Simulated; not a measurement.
# CaF6Pd, r2SCAN with spin-orbit coupling: a self-consistent calculation at fixed positions

Program: an electronic-structure code (development build), plane waves with its own PAW datasets. The cell is strained, with displaced atoms. It was generated, and needn't be a real material.

## Input

Lengths are in Å, energies in eV and positions fractional. Keys for the starting density, mixing and convergence are left out.

```yaml
crystal:
  lattice:
    - [2.539887, 4.614051, -0.042911]
    - [-2.636675, 4.669931, -0.03912]
    - [-2.607964, 1.530887, 4.807768]
  atoms:
    - { symbol: Ca, position: [0.520144, 0.007793, 0.505686] }
    - { symbol: F, position: [0.281353, 0.830743, 0.806146] }
    - { symbol: F, position: [0.899051, 0.440801, 0.798781] }
    - { symbol: F, position: [0.612199, 0.122768, 0.803725] }
    - { symbol: F, position: [0.770259, 0.149056, 0.19937] }
    - { symbol: F, position: [0.089303, 0.519893, 0.217544] }
    - { symbol: F, position: [0.349157, 0.898507, 0.208682] }
    - { symbol: Pd, position: [0.028545, 0.983, 0.011713], spin: 1, spin_axis: [-0.45917, 0.26953, 0.84647] }
kpoints:
  mp_grid: { grid: [4, 5, 4], shift: [0.0, 0.0, 0.0] }
magnetization:
  noncollinear: true
  spin_orbit: true
scf:
  occupations: { method: cold, width: 0.0313 }
hamiltonian:
  pseudopotentials: { kind: paw_fr }
  xc: r2scan
basis:
  ecutwfc: 500
```

## Result

- Free energy: -13659.5528 eV per cell, -1707.4441 eV per atom (its zero depends on the PAW datasets)
- Energy extrapolated to zero smearing: -13659.5528 eV per cell
- Valence electrons: 70
- k-points at the start of the run: 80
- Spin: spinor wavefunctions, with every site's spin moment under 0.01 μB

Electrons near each atom are the smooth valence density's integral over a sphere (radii in Å: Ca 1.40, F 0.96, Pd 1.40). The spheres may overlap, only waves up to 11 Å⁻¹ are summed, and the values aren't ionic charges.

| Atom | Electrons |
|---|---|
| Ca 1 | 8.56 |
| F 2 | 6.76 |
| F 3 | 6.74 |
| F 4 | 6.70 |
| F 5 | 6.78 |
| F 6 | 6.69 |
| F 7 | 6.82 |
| Pd 8 | 18.42 |

Long-wave Fourier components of the smooth valence density, as its integral over the cell times exp(-iG·r), in electrons:

| h k l | d, Å | Re | Im |
|---|---|---|---|
| 0 0 1 | 4.819 | 18.4 | -1.14 |
| 1 1 0 | 4.442 | 8.49 | -2.09 |
| 0 1 1 | 4.341 | 9.55 | -0.35 |
| 1 0 0 | 4.267 | 8.08 | -2.15 |
| 1 1 1 | 3.873 | 24.3 | -3.85 |
| 0 1 0 | 3.871 | 23.8 | -0.61 |
| 1 0 -1 | 3.826 | 23.2 | 1.56 |
| 1 1 -1 | 2.877 | 14.1 | -1.59 |
| 0 1 2 | 2.823 | 13.4 | -0.71 |
| 1 0 1 | 2.799 | 12.2 | -6.06 |
| 1 2 1 | 2.681 | 1.42 | -3.18 |
| 2 1 0 | 2.631 | 0.51 | -3.98 |
| 1 -1 -1 | 2.588 | -0.16 | -0.89 |
| 0 1 -1 | 2.450 | 5.52 | 1.84 |

This state isn't known to be the ground state.
